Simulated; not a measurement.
# CdClO3, PBEsol: a self-consistent calculation at fixed positions

Program: an electronic-structure code (development build), plane waves with its own PAW datasets. The cell is a known structure type with other elements put in, at an estimated volume. It was generated, and needn't be a real material.

## Input

Lengths are in Å, energies in eV and positions fractional. Keys for the starting density, mixing and convergence are left out.

```yaml
crystal:
  lattice:
    - [2.868252, 1.655988, 2.341179]
    - [-2.868252, 1.655988, 2.341179]
    - [0.0, -3.311975, 2.341179]
  atoms:
    - { symbol: Cd, position: [0.3119, 0.3119, 0.3119] }
    - { symbol: Cl, position: [0.8033, 0.8033, 0.8033] }
    - { symbol: O, position: [0.8117, 0.3986, 0.8117] }
    - { symbol: O, position: [0.8117, 0.8117, 0.3986] }
    - { symbol: O, position: [0.3986, 0.8117, 0.8117] }
kpoints:
  mp_grid: { grid: [5, 5, 5], shift: [0.5, 0.5, 0.5] }
magnetization:
  spin_polarized: false
scf:
  occupations: { method: fermi_dirac }
  lower_state_search: "off"
hamiltonian:
  pseudopotentials: { kind: paw }
  xc: pbesol
basis:
  ecutwfc: 420
```

## Result

- Free energy: -10918.3004 eV per cell, -2183.6601 eV per atom (its zero depends on the PAW datasets)
- Energy extrapolated to zero smearing: -10918.2521 eV per cell
- Valence electrons: 45
- k-points at the start of the run: 19
- Spin: not polarised

Electrons near each atom are the smooth valence density's integral over a sphere (radii in Å: Cd 1.40, Cl 1.28, O 0.95). The spheres may overlap, only waves up to 11 Å⁻¹ are summed, and the values aren't ionic charges.

| Atom | Electrons |
|---|---|
| Cd 1 | 18.35 |
| Cl 2 | 7.46 |
| O 3 | 5.64 |
| O 4 | 5.64 |
| O 5 | 5.64 |

Long-wave Fourier components of the smooth valence density, as its integral over the cell times exp(-iG·r), in electrons:

| h k l | d, Å | Re | Im |
|---|---|---|---|
| 0 0 1 | 4.056 | -4.73 | -4.03 |
| 0 1 0 | 4.056 | -4.73 | -4.03 |
| 1 0 0 | 4.056 | -4.73 | -4.03 |
| 0 1 -1 | 2.868 | 12.9 | 0.00 |
| 1 0 -1 | 2.868 | 12.9 | 0.00 |
| 1 -1 0 | 2.868 | 12.9 | 0.00 |
| 0 1 1 | 2.868 | -12.4 | 5.68 |
| 1 0 1 | 2.868 | -12.4 | 5.68 |
| 1 1 0 | 2.868 | -12.4 | 5.68 |
| 1 1 -1 | 2.342 | -8.67 | -16.1 |
| 1 -1 1 | 2.342 | -8.67 | -16.1 |
| 1 -1 -1 | 2.342 | -8.67 | 16.1 |
| 1 1 1 | 2.341 | 19.0 | 1.85 |
| 0 0 2 | 2.028 | -11.1 | 14.7 |

This state isn't known to be the ground state.
